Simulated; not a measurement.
# Ta3P6, a composed functional: a self-consistent calculation at fixed positions

Program: an electronic-structure code (development build), plane waves with its own PAW datasets. The cell is a known structure type with other elements put in, at an estimated volume. It was generated, and needn't be a real material.

## Input

Lengths are in Å, energies in eV and positions fractional. Keys for the starting density, mixing and convergence are left out.

```yaml
crystal:
  lattice:
    - [2.51023, 4.347842, 0.0]
    - [-2.51023, 4.347842, 0.0]
    - [0.0, 0.0, 7.746373]
  atoms:
    - { symbol: Ta, position: [0.5, 0.5, 0.5] }
    - { symbol: Ta, position: [0.5, 0.0, 0.83333] }
    - { symbol: Ta, position: [0.0, 0.5, 0.16667] }
    - { symbol: P, position: [0.167, 0.167, 0.5] }
    - { symbol: P, position: [0.833, 0.334, 0.83333] }
    - { symbol: P, position: [0.666, 0.167, 0.16667] }
    - { symbol: P, position: [0.833, 0.833, 0.5] }
    - { symbol: P, position: [0.167, 0.666, 0.83333] }
    - { symbol: P, position: [0.334, 0.833, 0.16667] }
kpoints:
  mp_grid: { grid: [4, 4, 3], shift: [0.0, 0.0, 0.5] }
magnetization:
  spin_polarized: false
scf:
  occupations: { method: fermi_dirac }
  lower_state_search: "off"
hamiltonian:
  pseudopotentials: { kind: paw }
  xc: { exchange: { rpbe: 0.11, pbe: 0.89 }, correlation: pbesol }
basis:
  ecutwfc: 420
```

## Result

- Free energy: -34393.8740 eV per cell, -3821.5416 eV per atom (its zero depends on the PAW datasets)
- Energy extrapolated to zero smearing: -34393.7634 eV per cell
- Valence electrons: 69
- k-points at the start of the run: 8
- Spin: not polarised

Electrons near each atom are the smooth valence density's integral over a sphere (radii in Å: Ta 1.40, P 1.39). The spheres may overlap, only waves up to 11 Å⁻¹ are summed, and the values aren't ionic charges.

| Atom | Electrons |
|---|---|
| Ta 1 | 10.81 |
| Ta 2 | 10.81 |
| Ta 3 | 10.81 |
| P 4 | 4.29 |
| P 5 | 4.29 |
| P 6 | 4.29 |
| P 7 | 4.29 |
| P 8 | 4.29 |
| P 9 | 4.29 |

Long-wave Fourier components of the smooth valence density, as its integral over the cell times exp(-iG·r), in electrons:

| h k l | d, Å | Re | Im |
|---|---|---|---|
| 0 1 0 | 4.348 | -6.02 | 0.00 |
| 1 0 0 | 4.348 | -6.02 | 0.00 |
| 1 1 0 | 4.348 | -6.02 | 0.00 |
| 0 1 1 | 3.792 | 5.55 | 9.61 |
| 0 1 -1 | 3.792 | 5.55 | -9.61 |
| 1 0 1 | 3.792 | 5.55 | -9.61 |
| 1 0 -1 | 3.792 | 5.55 | 9.61 |
| 1 1 1 | 3.792 | -11.1 | 0.00 |
| 1 1 -1 | 3.792 | -11.1 | 0.00 |
| 0 1 2 | 2.892 | -4.59 | 7.95 |
| 0 1 -2 | 2.892 | -4.59 | -7.95 |
| 1 0 2 | 2.892 | -4.59 | -7.95 |
| 1 0 -2 | 2.892 | -4.59 | 7.95 |
| 1 1 2 | 2.892 | 9.18 | 0.00 |

This state isn't known to be the ground state.
